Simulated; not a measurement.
# TlPd, PBE: a self-consistent calculation at fixed positions

Program: an electronic-structure code (development build), plane waves with its own PAW datasets. The cell is a known structure type with other elements put in, at an estimated volume. It was generated, and needn't be a real material.

## Input

Lengths are in Å, energies in eV and positions fractional. Keys for the starting density, mixing and convergence are left out.

```yaml
crystal:
  lattice:
    - [3.152281, 0.0, 0.0]
    - [0.0, 3.152281, 0.0]
    - [0.0, 0.0, 3.78053]
  atoms:
    - { symbol: Tl, position: [0.0, 0.0, 0.0] }
    - { symbol: Pd, position: [0.5, 0.5, 0.5] }
kpoints:
  mp_grid: { grid: [6, 6, 5], shift: [0.0, 0.0, 0.5] }
magnetization:
  spin_polarized: false
scf:
  occupations: { method: fermi_dirac, width: 0.0121 }
  lower_state_search: "off"
hamiltonian:
  pseudopotentials: { kind: paw }
  xc: pbe
basis:
  ecutwfc: 420
```

## Result

- Free energy: -18417.1439 eV per cell, -9208.5719 eV per atom (its zero depends on the PAW datasets)
- Energy extrapolated to zero smearing: -18417.1437 eV per cell
- Valence electrons: 31
- k-points at the start of the run: 30
- Spin: not polarised

Electrons near each atom are the smooth valence density's integral over a sphere (radii in Å: Tl 1.40, Pd 1.40). The spheres may overlap, only waves up to 11 Å⁻¹ are summed, and the values aren't ionic charges.

| Atom | Electrons |
|---|---|
| Tl 1 | 11.39 |
| Pd 2 | 17.23 |

Long-wave Fourier components of the smooth valence density, as its integral over the cell times exp(-iG·r), in electrons:

| h k l | d, Å | Re | Im |
|---|---|---|---|
| 0 0 1 | 3.780 | -5.09 | 0.00 |
| 0 1 0 | 3.152 | -4.85 | 0.00 |
| 1 0 0 | 3.152 | -4.85 | 0.00 |
| 0 1 1 | 2.421 | 14.7 | 0.00 |
| 0 1 -1 | 2.421 | 14.7 | 0.00 |
| 1 0 1 | 2.421 | 14.7 | 0.00 |
| 1 0 -1 | 2.421 | 14.7 | 0.00 |
| 1 1 0 | 2.229 | 13.3 | 0.00 |
| 1 -1 0 | 2.229 | 13.3 | 0.00 |
| 1 1 1 | 1.920 | -3.46 | 0.00 |
| 1 1 -1 | 1.920 | -3.46 | 0.00 |
| 1 -1 1 | 1.920 | -3.46 | 0.00 |
| 1 -1 -1 | 1.920 | -3.46 | 0.00 |
| 0 0 2 | 1.890 | 10.2 | 0.00 |

This state isn't known to be the ground state.
